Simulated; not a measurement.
# LiBiF6, a composed functional: a self-consistent calculation at fixed positions

Program: an electronic-structure code (development build), plane waves with its own PAW datasets. The cell matches entry 1527496 of the Crystallography Open Database, at 1.032 times its volume per atom.

## Input

Lengths are in Å, energies in eV and positions fractional. Keys for the starting density, mixing and convergence are left out.

```yaml
crystal:
  lattice:
    - [2.6179294, 1.51146642, 4.71270748]
    - [-2.6179294, 1.51146642, 4.71270748]
    - [0.0, -3.02292273, 4.71270748]
  atoms:
    - { symbol: Li, position: [0.5, 0.5, 0.5] }
    - { symbol: Bi, position: [0.0, 0.0, 0.0] }
    - { symbol: F, position: [0.399, 0.815, 0.026] }
    - { symbol: F, position: [0.026, 0.399, 0.815] }
    - { symbol: F, position: [0.815, 0.026, 0.399] }
    - { symbol: F, position: [0.601, 0.185, 0.974] }
    - { symbol: F, position: [0.974, 0.601, 0.185] }
    - { symbol: F, position: [0.185, 0.974, 0.601] }
kpoints:
  mp_grid: { grid: [3, 3, 3], shift: [0, 0, 0] }
magnetization:
  spin_polarized: false
scf:
  occupations: { method: methfessel_paxton, width: 0.0116 }
hamiltonian:
  pseudopotentials: { kind: paw }
  xc: { preset: r2scan0, exx: 0.234 }
basis:
  ecutwfc: 500
```

## Result

The hybrid ran on the mesh above. Its free energy and density were then corrected to a 4×4×4 mesh, by adding the change that an r2SCAN run showed between the two meshes.

- Free energy: -17469.6929 eV per cell, -2183.7116 eV per atom (its zero depends on the PAW datasets)
- Valence electrons: 60
- k-points at the start of the run: 6
- Spin: not polarised

Electrons near each atom are the smooth valence density's integral over a sphere (radii in Å: Li 1.40, Bi 1.40, F 0.96). The spheres may overlap, only waves up to 11 Å⁻¹ are summed, and the values aren't ionic charges.

| Atom | Electrons |
|---|---|
| Li 1 | 2.26 |
| Bi 2 | 13.89 |
| F 3 | 6.79 |
| F 4 | 6.79 |
| F 5 | 6.79 |
| F 6 | 6.79 |
| F 7 | 6.79 |
| F 8 | 6.79 |

Long-wave Fourier components of the smooth valence density, as its integral over the cell times exp(-iG·r), in electrons:

| h k l | d, Å | Re | Im |
|---|---|---|---|
| 1 1 1 | 4.713 | 11.0 | 0.00 |
| 0 0 1 | 4.318 | 15.5 | 0.00 |
| 1 0 0 | 4.318 | 15.5 | 0.00 |
| 0 1 0 | 4.318 | 15.5 | 0.00 |
| 1 0 1 | 3.817 | 9.78 | 0.00 |
| 0 1 1 | 3.817 | 9.78 | 0.00 |
| 1 1 0 | 3.817 | 9.78 | 0.00 |
| 1 1 2 | 2.788 | 11.0 | 0.00 |
| 2 1 1 | 2.788 | 11.0 | 0.00 |
| 1 2 1 | 2.788 | 11.0 | 0.00 |
| 1 0 -1 | 2.618 | -5.01 | 0.00 |
| 0 1 -1 | 2.618 | -5.01 | 0.00 |
| 1 -1 0 | 2.618 | -5.01 | 0.00 |
| 2 1 2 | 2.399 | -1.36 | 0.00 |

This state isn't known to be the ground state.
